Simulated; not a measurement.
# Re2Cl8O4Li2, a composed functional: a self-consistent calculation at fixed positions

Program: an electronic-structure code (development build), plane waves with its own PAW datasets. The cell is a known structure type with other elements put in, then strained and with its atoms displaced. It was generated, and needn't be a real material.

## Input

Lengths are in Å, energies in eV and positions fractional. Keys for the starting density, mixing and convergence are left out.

```yaml
crystal:
  lattice:
    - [5.640766, -0.004382, -0.011549]
    - [-0.004382, 5.731852, -0.049556]
    - [-0.021696, -0.093095, 10.711168]
  atoms:
    - { symbol: Re, position: [0.020065, 0.515732, 0.780018] }
    - { symbol: Re, position: [0.529412, 0.003272, 0.20869] }
    - { symbol: Cl, position: [0.207, 0.288732, 0.238499] }
    - { symbol: Cl, position: [0.27605, 0.772953, 0.752125] }
    - { symbol: Cl, position: [0.781483, 0.727577, 0.255864] }
    - { symbol: Cl, position: [0.709741, 0.225778, 0.740767] }
    - { symbol: Cl, position: [0.184964, 0.308618, 0.603031] }
    - { symbol: Cl, position: [0.351917, 0.79849, 0.379306] }
    - { symbol: Cl, position: [0.805038, 0.688038, 0.587183] }
    - { symbol: Cl, position: [0.670561, 0.220602, 0.404317] }
    - { symbol: O, position: [0.179941, 0.319659, 0.888733] }
    - { symbol: O, position: [0.323204, 0.809104, 0.094653] }
    - { symbol: O, position: [0.823186, 0.716257, 0.914632] }
    - { symbol: O, position: [0.703229, 0.230102, 0.100701] }
    - { symbol: Li, position: [0.011423, 0.511989, 0.401216] }
    - { symbol: Li, position: [0.489668, 0.972329, 0.571766] }
kpoints:
  mp_grid: { grid: [3, 3, 2], shift: [0.0, 0.0, 0.5] }
magnetization:
  spin_polarized: false
scf:
  occupations: { method: gaussian, width: 0.1668 }
  lower_state_search: "off"
hamiltonian:
  pseudopotentials: { kind: paw }
  xc: { exchange: rpbe, correlation: pbe }
total_charge: -2
basis:
  ecutwfc: 420
```

## Result

- Free energy: -33110.9130 eV per cell, -2069.4321 eV per atom (its zero depends on the PAW datasets)
- Energy extrapolated to zero smearing: -33110.8118 eV per cell
- Valence electrons: 118
- k-points at the start of the run: 9
- Spin: not polarised

Electrons near each atom are the smooth valence density's integral over a sphere (radii in Å: Re 1.40, Cl 1.28, O 0.95, Li 1.40). The spheres may overlap, only waves up to 11 Å⁻¹ are summed, and the values aren't ionic charges.

| Atom | Electrons |
|---|---|
| Re 1 | 13.93 |
| Re 2 | 13.69 |
| Cl 3 | 6.28 |
| Cl 4 | 6.50 |
| Cl 5 | 6.42 |
| Cl 6 | 6.29 |
| Cl 7 | 6.34 |
| Cl 8 | 6.38 |
| Cl 9 | 6.31 |
| Cl 10 | 6.31 |
| O 11 | 5.51 |
| O 12 | 5.42 |
| O 13 | 5.37 |
| O 14 | 5.42 |
| Li 15 | 2.78 |
| Li 16 | 2.76 |

Long-wave Fourier components of the smooth valence density, as its integral over the cell times exp(-iG·r), in electrons:

| h k l | d, Å | Re | Im |
|---|---|---|---|
| 0 0 1 | 10.710 | -0.50 | -1.04 |
| 0 1 0 | 5.731 | -2.79 | 1.40 |
| 1 0 0 | 5.641 | -0.78 | 1.38 |
| 0 0 2 | 5.355 | -27.7 | -1.68 |
| 0 1 -1 | 5.090 | 1.53 | 24.8 |
| 0 1 1 | 5.017 | 1.07 | -23.5 |
| 1 0 -1 | 4.999 | -3.13 | -27.2 |
| 1 0 1 | 4.982 | 5.89 | 25.1 |
| 1 -1 0 | 4.023 | -30.1 | 3.17 |
| 1 1 0 | 4.017 | -29.5 | 3.16 |
| 0 1 -2 | 3.947 | 3.50 | 12.7 |
| 1 0 -2 | 3.892 | -2.77 | -8.69 |
| 0 1 2 | 3.879 | -2.07 | -11.2 |
| 1 0 2 | 3.876 | 0.56 | 14.3 |

This state isn't known to be the ground state.
